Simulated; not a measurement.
# GeV4O8, BLYP: a self-consistent calculation at fixed positions

Program: an electronic-structure code (development build), plane waves with its own PAW datasets. The cell is a known structure type with other elements put in, at an estimated volume. It was generated, and needn't be a real material.

## Input

Lengths are in Å, energies in eV and positions fractional. Keys for the starting density, mixing and convergence are left out.

```yaml
crystal:
  lattice:
    - [0.0, 2.85799515, 0.0]
    - [5.78684637, -1.42899757, 0.0]
    - [-0.64367146, 1.42899757, -7.32887006]
  atoms:
    - { symbol: Ge, position: [0.0, 0.0, 0.0] }
    - { symbol: V, position: [0.7576, 0.1556, 0.6404] }
    - { symbol: V, position: [0.2424, 0.8444, 0.3596] }
    - { symbol: V, position: [0.4621, 0.6433, 0.7191] }
    - { symbol: V, position: [0.5379, 0.3567, 0.2809] }
    - { symbol: O, position: [0.1627, 0.1071, 0.7817] }
    - { symbol: O, position: [0.8373, 0.8929, 0.2183] }
    - { symbol: O, position: [0.6446, 0.8274, 0.5382] }
    - { symbol: O, position: [0.3554, 0.1726, 0.4618] }
    - { symbol: O, position: [0.4403, 0.8068, 0.9262] }
    - { symbol: O, position: [0.5597, 0.1932, 0.0738] }
    - { symbol: O, position: [0.8912, 0.476, 0.6936] }
    - { symbol: O, position: [0.1088, 0.524, 0.3064] }
kpoints:
  mp_grid: { grid: [7, 3, 3], shift: [0.0, 0.0, 0.0] }
magnetization:
  spin_polarized: false
scf:
  occupations: { method: fermi_dirac }
  lower_state_search: "off"
hamiltonian:
  pseudopotentials: { kind: paw }
  xc: blyp
basis:
  ecutwfc: 420
```

## Result

- Free energy: -20536.9670 eV per cell, -1579.7667 eV per atom (its zero depends on the PAW datasets)
- Energy extrapolated to zero smearing: -20536.7952 eV per cell
- Valence electrons: 114
- k-points at the start of the run: 32
- Spin: not polarised

Electrons near each atom are the smooth valence density's integral over a sphere (radii in Å: Ge 1.40, V 1.40, O 0.95). The spheres may overlap, only waves up to 11 Å⁻¹ are summed, and the values aren't ionic charges.

| Atom | Electrons |
|---|---|
| Ge 1 | 15.31 |
| V 2 | 14.14 |
| V 3 | 14.14 |
| V 4 | 14.76 |
| V 5 | 14.76 |
| O 6 | 6.00 |
| O 7 | 6.00 |
| O 8 | 5.95 |
| O 9 | 5.95 |
| O 10 | 5.96 |
| O 11 | 5.96 |
| O 12 | 6.00 |
| O 13 | 6.00 |

Long-wave Fourier components of the smooth valence density, as its integral over the cell times exp(-iG·r), in electrons:

| h k l | d, Å | Re | Im |
|---|---|---|---|
| 0 0 1 | 7.329 | -9.37 | 0.00 |
| 0 1 0 | 5.765 | 17.7 | 0.00 |
| 0 1 -1 | 4.737 | 11.7 | 0.00 |
| 0 1 1 | 4.350 | 8.87 | 0.00 |
| 0 0 2 | 3.664 | -12.5 | 0.00 |
| 0 1 -2 | 3.223 | 34.9 | 0.00 |
| 0 1 2 | 2.977 | 12.8 | 0.00 |
| 0 2 0 | 2.882 | -1.84 | 0.00 |
| 0 2 -1 | 2.766 | -17.9 | 0.00 |
| 1 0 0 | 2.736 | -7.43 | 0.00 |
| 1 -1 1 | 2.736 | -7.43 | 0.00 |
| 1 -1 0 | 2.715 | 1.45 | 0.00 |
| 1 0 1 | 2.715 | 1.45 | 0.00 |
| 0 2 1 | 2.606 | 36.3 | 0.00 |

This state isn't known to be the ground state.
